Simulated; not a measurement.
# Cu2Sn4Ce2, PBE +U: a self-consistent calculation at fixed positions

Program: an electronic-structure code (development build), plane waves with its own PAW datasets. The cell is a known structure type with other elements put in, then strained and with its atoms displaced. It was generated, and needn't be a real material.

## Input

Lengths are in Å, energies in eV and positions fractional. Keys for the starting density, mixing and convergence are left out.

```yaml
crystal:
  lattice:
    - [4.216806, -0.015273, 0.003912]
    - [-0.015273, 4.285408, 0.008548]
    - [0.010098, 0.022066, 11.034913]
  atoms:
    - { symbol: Cu, position: [0.744829, 0.271935, 0.979403], spin: 1.0 }
    - { symbol: Cu, position: [0.302986, 0.76203, 0.01842], spin: 1.0 }
    - { symbol: Sn, position: [0.260849, 0.249218, 0.156482] }
    - { symbol: Sn, position: [0.76367, 0.748566, 0.825388] }
    - { symbol: Ce, position: [0.238316, 0.254723, 0.719101], spin: 1.0 }
    - { symbol: Ce, position: [0.753373, 0.75151, 0.271405], spin: 1.0 }
    - { symbol: Sn, position: [0.74765, 0.263518, 0.495935] }
    - { symbol: Sn, position: [0.282126, 0.755711, 0.486988] }
kpoints:
  mp_grid: { grid: [4, 4, 2], shift: [0.5, 0.5, 0.0] }
magnetization:
  spin_polarized: true
scf:
  occupations: { method: gaussian, width: 0.0268 }
hamiltonian:
  pseudopotentials: { kind: paw }
  xc: pbe
  hubbard:
    projectors: all-electron-ortho-atomic
    sites:
      - { species: Ce, l: f, u_eff: 2.04 }
      - { species: Cu, l: d, u_eff: 3.24 }
basis:
  ecutwfc: 420
```

## Result

- Free energy: -50498.7624 eV per cell, -6312.3453 eV per atom (its zero depends on the PAW datasets)
- Energy extrapolated to zero smearing: -50498.7615 eV per cell
- Valence electrons: 118
- k-points at the start of the run: 16
- Spin: collinear
- Total spin moment of the cell: about 2.1 μB

Electrons near each atom are the smooth valence density's integral over a sphere (radii in Å: Cu 1.40, Sn 1.40, Ce 1.40). The spheres may overlap, only waves up to 11 Å⁻¹ are summed, and the values aren't ionic charges. The spin moments are the program's own, from other spheres that don't overlap.

| Atom | Electrons | Spin moment, μB |
|---|---|---|
| Cu 1 | 18.35 | 0.00 |
| Cu 2 | 18.38 | 0.00 |
| Sn 3 | 12.32 | 0.00 |
| Sn 4 | 12.29 | 0.00 |
| Ce 5 | 9.34 | 0.98 |
| Ce 6 | 9.35 | 0.97 |
| Sn 7 | 12.35 | 0.02 |
| Sn 8 | 12.35 | 0.02 |

Long-wave Fourier components of the smooth valence density, as its integral over the cell times exp(-iG·r), in electrons:

| h k l | d, Å | Re | Im |
|---|---|---|---|
| 0 0 1 | 11.035 | 20.1 | -0.51 |
| 0 0 2 | 5.517 | 29.1 | 0.68 |
| 0 1 0 | 4.285 | -1.73 | 0.15 |
| 1 0 0 | 4.217 | -7.29 | 1.12 |
| 0 1 1 | 4.000 | -0.03 | -1.27 |
| 0 1 -1 | 3.989 | -0.92 | 0.36 |
| 1 0 1 | 3.941 | -12.2 | 2.42 |
| 1 0 -1 | 3.937 | 4.80 | -2.38 |
| 0 0 3 | 3.678 | -2.07 | -5.17 |
| 0 1 2 | 3.391 | -13.9 | -2.71 |
| 0 1 -2 | 3.378 | 11.4 | -1.03 |
| 1 0 2 | 3.353 | -33.1 | 0.82 |
| 1 0 -2 | 3.347 | 17.2 | -2.74 |
| 1 -1 0 | 3.017 | -19.5 | 0.83 |

This state isn't known to be the ground state. An open f shell has many self-consistent states, and a run often ends in a higher one.
